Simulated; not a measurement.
# HoS2Na, r2SCAN: a self-consistent calculation at fixed positions

Program: an electronic-structure code (development build), plane waves with its own PAW datasets. The cell is a slab in vacuum. It was generated, and needn't be a real material.

## Input

Lengths are in Å, energies in eV and positions fractional. Keys for the starting density, mixing and convergence are left out.

```yaml
crystal:
  lattice:
    - [6.914824, 0.0, 0.0]
    - [-0.883476, -3.990183, 0.0]
    - [0.0, 0.0, 19.50641581]
  atoms:
    - { symbol: Ho, position: [0.880953, 0.377946, 0.56424593], spin: 4.0 }
    - { symbol: S, position: [0.810612, 0.307852, 0.43575407] }
    - { symbol: S, position: [0.165089, 0.980702, 0.52686963] }
    - { symbol: Na, position: [0.458752, 0.624279, 0.49419412] }
kpoints:
  mp_grid: { grid: [3, 5, 1], shift: [0.5, 0.5, 0.0] }
magnetization:
  spin_polarized: true
scf:
  occupations: { method: fermi_dirac }
hamiltonian:
  pseudopotentials: { kind: paw }
  xc: r2scan
efield:
  axis: 3
  dipole_correction: true
basis:
  ecutwfc: 500
```

## Result

- Free energy: -14634.5781 eV per cell, -3658.6445 eV per atom (its zero depends on the PAW datasets)
- Energy extrapolated to zero smearing: -14634.5334 eV per cell
- Valence electrons: 42
- k-points at the start of the run: 8
- Spin: collinear
- Total spin moment of the cell: about 4.0 μB

Electrons near each atom are the smooth valence density's integral over a sphere (radii in Å: Ho 1.40, S 1.32, Na 1.40). The spheres may overlap, only waves up to 11 Å⁻¹ are summed, and the values aren't ionic charges. The spin moments are the program's own, from other spheres that don't overlap.

| Atom | Electrons | Spin moment, μB |
|---|---|---|
| Ho 1 | 18.79 | 3.62 |
| S 2 | 5.09 | 0.30 |
| S 3 | 5.18 | 0.03 |
| Na 4 | 8.16 | -0.01 |

Long-wave Fourier components of the smooth valence density, as the integral over the cell of the density times exp(-iG·r), in electrons:

| h k l | d, Å | Re | Im |
|---|---|---|---|
| 0 0 1 | 19.506 | -39.2 | 6.33 |
| 0 0 2 | 9.753 | 31.5 | -11.3 |
| 1 0 0 | 6.751 | 10.5 | 10.7 |
| 0 0 3 | 6.502 | -21.1 | 14.2 |
| 1 0 1 | 6.380 | -11.2 | -4.08 |
| 1 0 -1 | 6.380 | -6.87 | -14.6 |
| 1 0 2 | 5.551 | 9.02 | -3.94 |
| 1 0 -2 | 5.551 | 1.12 | 15.0 |
| 0 0 4 | 4.877 | 10.4 | -14.4 |
| 1 0 3 | 4.683 | -4.69 | 11.6 |
| 1 0 -3 | 4.683 | 5.43 | -12.4 |
| 0 1 0 | 3.990 | -13.9 | -8.94 |
| 1 0 4 | 3.953 | -0.74 | -17.2 |
| 1 0 -4 | 3.953 | -11.3 | 7.69 |

This state isn't known to be the ground state. An open f shell has many self-consistent states, and a run often ends in a higher one.
